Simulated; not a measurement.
# Tb4Pt4Ga4, revPBE: a self-consistent calculation at fixed positions

Program: an electronic-structure code (development build), plane waves with its own PAW datasets. The cell is strained, with displaced atoms. It was generated, and needn't be a real material.

## Input

Lengths are in Å, energies in eV and positions fractional. Keys for the starting density, mixing and convergence are left out.

```yaml
crystal:
  lattice:
    - [7.073469, -0.022218, -0.002498]
    - [-0.014192, 4.519827, -0.034604]
    - [-0.002764, -0.05995, 7.916336]
  atoms:
    - { symbol: Tb, position: [0.993222, 0.252746, 0.690745] }
    - { symbol: Tb, position: [0.532875, 0.750459, 0.177564] }
    - { symbol: Tb, position: [0.476915, 0.248172, 0.79936] }
    - { symbol: Tb, position: [0.032236, 0.780063, 0.302037] }
    - { symbol: Pt, position: [0.234101, 0.23535, 0.116647] }
    - { symbol: Pt, position: [0.290547, 0.747929, 0.616679] }
    - { symbol: Pt, position: [0.720415, 0.246012, 0.395571] }
    - { symbol: Pt, position: [0.79043, 0.728089, 0.893529] }
    - { symbol: Ga, position: [0.30894, 0.275005, 0.411634] }
    - { symbol: Ga, position: [0.175423, 0.74729, 0.911014] }
    - { symbol: Ga, position: [0.819104, 0.253582, 0.090225] }
    - { symbol: Ga, position: [0.679855, 0.766312, 0.572205] }
kpoints:
  mp_grid: { grid: [3, 4, 3], shift: [0.5, 0.5, 0.5] }
magnetization:
  spin_polarized: false
scf:
  occupations: { method: fermi_dirac }
  lower_state_search: "off"
hamiltonian:
  pseudopotentials: { kind: paw }
  xc: revpbe
basis:
  ecutwfc: 420
```

## Result

- Free energy: -105077.4339 eV per cell, -8756.4528 eV per atom (its zero depends on the PAW datasets)
- Energy extrapolated to zero smearing: -105075.7756 eV per cell
- Valence electrons: 200
- k-points at the start of the run: 18
- Spin: not polarised

Electrons near each atom are the smooth valence density's integral over a sphere (radii in Å: Tb 1.40, Pt 1.40, Ga 1.40). The spheres may overlap, only waves up to 11 Å⁻¹ are summed, and the values aren't ionic charges.

| Atom | Electrons |
|---|---|
| Tb 1 | 16.88 |
| Tb 2 | 16.87 |
| Tb 3 | 16.87 |
| Tb 4 | 16.88 |
| Pt 5 | 17.02 |
| Pt 6 | 17.03 |
| Pt 7 | 17.01 |
| Pt 8 | 16.99 |
| Ga 9 | 12.15 |
| Ga 10 | 12.12 |
| Ga 11 | 12.07 |
| Ga 12 | 12.05 |

Long-wave Fourier components of the smooth valence density, as its integral over the cell times exp(-iG·r), in electrons:

| h k l | d, Å | Re | Im |
|---|---|---|---|
| 0 0 1 | 7.916 | 0.21 | -0.32 |
| 1 0 0 | 7.073 | -0.22 | -2.02 |
| 1 0 -1 | 5.276 | 1.22 | 1.01 |
| 1 0 1 | 5.272 | 5.19 | 0.51 |
| 0 1 0 | 4.519 | 1.26 | -0.26 |
| 0 0 2 | 3.958 | -12.0 | -3.49 |
| 0 1 -1 | 3.951 | 2.33 | 6.74 |
| 0 1 1 | 3.899 | -4.87 | -0.34 |
| 1 -1 0 | 3.819 | 3.40 | -0.98 |
| 1 1 0 | 3.798 | -0.03 | -0.27 |
| 2 0 0 | 3.537 | -22.1 | -1.77 |
| 1 -1 1 | 3.457 | 7.71 | -10.7 |
| 1 0 -2 | 3.455 | 9.20 | 1.66 |
| 1 0 2 | 3.453 | -13.0 | 10.8 |

This state isn't known to be the ground state.
